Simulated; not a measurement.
# Na2O4Rh2, r2SCAN with spin-orbit coupling: a self-consistent calculation at fixed positions

Program: an electronic-structure code (development build), plane waves with its own PAW datasets. The cell matches entry 1540092 of the Crystallography Open Database, at 1.042 times its volume per atom.

## Input

Lengths are in Å, energies in eV and positions fractional. Keys for the starting density, mixing and convergence are left out.

```yaml
crystal:
  lattice:
    - [3.14011, -1.812942, 5.247708]
    - [-1.570055, 2.719418, 0.0]
    - [3.14011, 1.812942, -5.247708]
  atoms:
    - { symbol: Na, position: [0.0, 0.0, 0.0] }
    - { symbol: Na, position: [0.5, 0.0, 0.5] }
    - { symbol: O, position: [0.468, 0.468, 0.766] }
    - { symbol: O, position: [0.968, 0.468, 0.266] }
    - { symbol: O, position: [0.032, 0.532, 0.734] }
    - { symbol: O, position: [0.532, 0.532, 0.234] }
    - { symbol: Rh, position: [0.0, 0.0, 0.5], spin: 1, spin_axis: [0.49229, 0.28423, -0.82272] }
    - { symbol: Rh, position: [0.5, 0.0, 0.0], spin: 1, spin_axis: [0.49229, 0.28423, -0.82272] }
kpoints:
  mp_grid: { grid: [4, 7, 4], shift: [0.0, 0.0, 0.5] }
magnetization:
  noncollinear: true
  spin_orbit: true
scf:
  occupations: { method: fermi_dirac }
hamiltonian:
  pseudopotentials: { kind: paw_fr }
  xc: r2scan
basis:
  ecutwfc: 500
```

## Result

- Free energy: -18068.4669 eV per cell, -2258.5584 eV per atom (its zero depends on the PAW datasets)
- Energy extrapolated to zero smearing: -18068.4668 eV per cell
- Valence electrons: 76
- k-points at the start of the run: 56
- Spin: spinor wavefunctions, with every site's spin moment under 0.01 μB

Electrons near each atom are the smooth valence density's integral over a sphere (radii in Å: Na 1.40, O 0.95, Rh 1.40). The spheres may overlap, only waves up to 11 Å⁻¹ are summed, and the values aren't ionic charges.

| Atom | Electrons |
|---|---|
| Na 1 | 8.45 |
| Na 2 | 8.45 |
| O 3 | 5.68 |
| O 4 | 5.68 |
| O 5 | 5.68 |
| O 6 | 5.68 |
| Rh 7 | 16.42 |
| Rh 8 | 16.42 |

Long-wave Fourier components of the smooth valence density, as its integral over the cell times exp(-iG·r), in electrons:

| h k l | d, Å | Re | Im |
|---|---|---|---|
| 1 0 -1 | 5.248 | -19.3 | 0.00 |
| 1 -1 -1 | 2.680 | -4.92 | 0.00 |
| 1 -1 1 | 2.680 | -4.92 | 0.00 |
| 1 0 1 | 2.680 | -4.92 | 0.00 |
| 2 0 -2 | 2.624 | 17.8 | 0.00 |
| 0 1 0 | 2.570 | 15.3 | 0.00 |
| 0 0 2 | 2.570 | 15.3 | 0.00 |
| 2 -1 0 | 2.570 | 15.3 | 0.00 |
| 2 -1 -2 | 2.237 | 40.0 | 0.00 |
| 2 0 0 | 2.237 | 40.0 | 0.00 |
| 0 1 -2 | 2.237 | 40.0 | 0.00 |
| 1 1 -1 | 2.058 | 2.75 | 0.00 |
| 1 0 -3 | 2.058 | 2.75 | 0.00 |
| 3 -1 -1 | 2.058 | 2.75 | 0.00 |

This state isn't known to be the ground state.
